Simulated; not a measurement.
# I2Na2O4H7, PBE: a self-consistent calculation at fixed positions

Program: an electronic-structure code (development build), plane waves with its own PAW datasets. The cell is a crystal's, with a point defect. It was generated, and needn't be a real material.

## Input

Lengths are in Å, energies in eV and positions fractional. Keys for the starting density, mixing and convergence are left out.

```yaml
crystal:
  lattice:
    - [6.144886, 0.133774, -0.032423]
    - [-2.914148, 6.359266, 0.015841]
    - [-1.175048, -3.103966, 6.223072]
  atoms:
    - { symbol: I, position: [0.132582, 0.87456, 0.226718] }
    - { symbol: I, position: [0.861817, 0.121388, 0.779573] }
    - { symbol: Na, position: [0.815976, 0.639572, 0.481172] }
    - { symbol: Na, position: [0.178967, 0.356061, 0.513373] }
    - { symbol: O, position: [0.379606, 0.512589, 0.290385] }
    - { symbol: O, position: [0.623406, 0.491865, 0.71684] }
    - { symbol: O, position: [0.219773, 0.72363, 0.712543] }
    - { symbol: O, position: [0.785596, 0.276658, 0.287793] }
    - { symbol: H, position: [0.386971, 0.850364, 0.73704] }
    - { symbol: H, position: [0.618216, 0.14977, 0.263127] }
    - { symbol: H, position: [0.207531, 0.745683, 0.855119] }
    - { symbol: H, position: [0.793196, 0.258927, 0.147511] }
    - { symbol: H, position: [0.274436, 0.382399, 0.151089] }
    - { symbol: H, position: [0.732534, 0.621046, 0.848762] }
    - { symbol: H, position: [0.652806, 0.370825, 0.716893] }
kpoints:
  mp_grid: { grid: [4, 3, 3], shift: [0.0, 0.0, 0.5] }
magnetization:
  spin_polarized: false
scf:
  occupations: { method: fermi_dirac }
  lower_state_search: "off"
hamiltonian:
  pseudopotentials: { kind: paw }
  xc: pbe
basis:
  ecutwfc: 420
```

## Result

- Free energy: -20384.0011 eV per cell, -1358.9334 eV per atom (its zero depends on the PAW datasets)
- Energy extrapolated to zero smearing: -20383.9042 eV per cell
- Valence electrons: 83
- k-points at the start of the run: 19
- Spin: not polarised

Electrons near each atom are the smooth valence density's integral over a sphere (radii in Å: I 1.40, Na 1.40, O 0.95, H 0.66). The spheres may overlap, only waves up to 11 Å⁻¹ are summed, and the values aren't ionic charges.

| Atom | Electrons |
|---|---|
| I 1 | 15.05 |
| I 2 | 15.11 |
| Na 3 | 8.30 |
| Na 4 | 8.30 |
| O 5 | 5.67 |
| O 6 | 6.06 |
| O 7 | 5.96 |
| O 8 | 5.98 |
| H 9 | 0.98 |
| H 10 | 0.98 |
| H 11 | 1.00 |
| H 12 | 1.05 |
| H 13 | 1.07 |
| H 14 | 1.14 |
| H 15 | 1.15 |

Long-wave Fourier components of the smooth valence density, as its integral over the cell times exp(-iG·r), in electrons:

| h k l | d, Å | Re | Im |
|---|---|---|---|
| 0 0 1 | 6.217 | -15.0 | 0.40 |
| 0 1 0 | 5.755 | -3.40 | -0.25 |
| 0 1 -1 | 5.655 | 7.39 | -0.06 |
| 1 -1 0 | 5.436 | 0.01 | -0.39 |
| 1 0 0 | 5.266 | 18.1 | 1.05 |
| 1 0 -1 | 5.000 | 13.9 | 1.37 |
| 1 -1 1 | 4.194 | -23.2 | 0.00 |
| 1 -1 -1 | 3.997 | 10.7 | 0.65 |
| 1 1 -1 | 3.585 | 11.5 | -0.10 |
| 0 1 1 | 3.517 | 19.8 | -0.18 |
| 1 0 1 | 3.453 | -14.5 | -0.48 |
| 0 1 -2 | 3.448 | -19.1 | -0.42 |
| 1 -2 1 | 3.329 | -21.9 | 1.07 |
| 1 -2 0 | 3.297 | -35.7 | 0.47 |

This state isn't known to be the ground state.
